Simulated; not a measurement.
# NaRhRb2F5, PBE: a self-consistent calculation at fixed positions

Program: an electronic-structure code (development build), plane waves with its own PAW datasets. The cell is a crystal's, with a point defect. It was generated, and needn't be a real material.

## Input

Lengths are in Å, energies in eV and positions fractional. Keys for the starting density, mixing and convergence are left out.

```yaml
crystal:
  lattice:
    - [0.004237, 4.236188, 4.245844]
    - [4.252417, -0.002813, 4.252894]
    - [4.241805, 4.232626, 0.007798]
  atoms:
    - { symbol: Na, position: [0.513266, 0.504362, 0.491393] }
    - { symbol: Rh, position: [0.980263, 0.002189, 0.005125] }
    - { symbol: Rb, position: [0.261636, 0.239899, 0.253107] }
    - { symbol: Rb, position: [0.741705, 0.782812, 0.721527] }
    - { symbol: F, position: [0.243643, 0.760648, 0.232155] }
    - { symbol: F, position: [0.208058, 0.757584, 0.770347] }
    - { symbol: F, position: [0.757577, 0.225142, 0.779539] }
    - { symbol: F, position: [0.211689, 0.247654, 0.772984] }
    - { symbol: F, position: [0.763718, 0.765479, 0.237418] }
kpoints:
  mp_grid: { grid: [4, 4, 4], shift: [0.0, 0.0, 0.0] }
magnetization:
  spin_polarized: true
  magnetic_field: -6.16
scf:
  occupations: { method: fermi_dirac }
hamiltonian:
  pseudopotentials: { kind: paw }
  xc: pbe
total_charge: -2
basis:
  ecutwfc: 420
```

## Result

- Free energy: -18454.4282 eV per cell, -2050.4920 eV per atom (its zero depends on the PAW datasets)
- Energy extrapolated to zero smearing: -18454.3848 eV per cell
- Valence electrons: 81
- k-points at the start of the run: 36
- Spin: collinear
- Total spin moment of the cell: about -0.6 μB

Electrons near each atom are the smooth valence density's integral over a sphere (radii in Å: Na 1.40, Rh 1.40, Rb 1.40, F 0.96). The spheres may overlap, only waves up to 11 Å⁻¹ are summed, and the values aren't ionic charges. The spin moments are the program's own, from other spheres that don't overlap.

| Atom | Electrons | Spin moment, μB |
|---|---|---|
| Na 1 | 8.57 | -0.01 |
| Rh 2 | 16.96 | -0.40 |
| Rb 3 | 7.53 | 0.00 |
| Rb 4 | 7.54 | 0.00 |
| F 5 | 6.74 | -0.02 |
| F 6 | 6.77 | -0.01 |
| F 7 | 6.80 | -0.02 |
| F 8 | 6.75 | -0.02 |
| F 9 | 6.79 | -0.02 |

Long-wave Fourier components of the smooth valence density, as its integral over the cell times exp(-iG·r), in electrons:

| h k l | d, Å | Re | Im |
|---|---|---|---|
| 0 1 0 | 4.906 | 10.6 | 6.19 |
| 1 1 1 | 4.902 | 8.55 | 7.72 |
| 1 0 0 | 4.895 | 9.84 | -3.52 |
| 0 0 1 | 4.890 | 9.30 | 5.10 |
| 1 1 0 | 4.245 | 15.8 | 3.03 |
| 0 1 1 | 4.245 | 27.7 | -0.39 |
| 1 0 1 | 4.236 | 16.0 | 2.12 |
| 1 2 1 | 3.007 | 20.2 | 0.11 |
| 1 -1 0 | 3.001 | 20.0 | 1.84 |
| 2 1 1 | 2.999 | 9.23 | 2.20 |
| 0 1 -1 | 2.998 | 9.57 | -1.87 |
| 1 0 -1 | 2.997 | 20.6 | -2.79 |
| 1 1 2 | 2.996 | 20.2 | 1.20 |
| 0 2 1 | 2.563 | 1.44 | -5.27 |

This state isn't known to be the ground state.
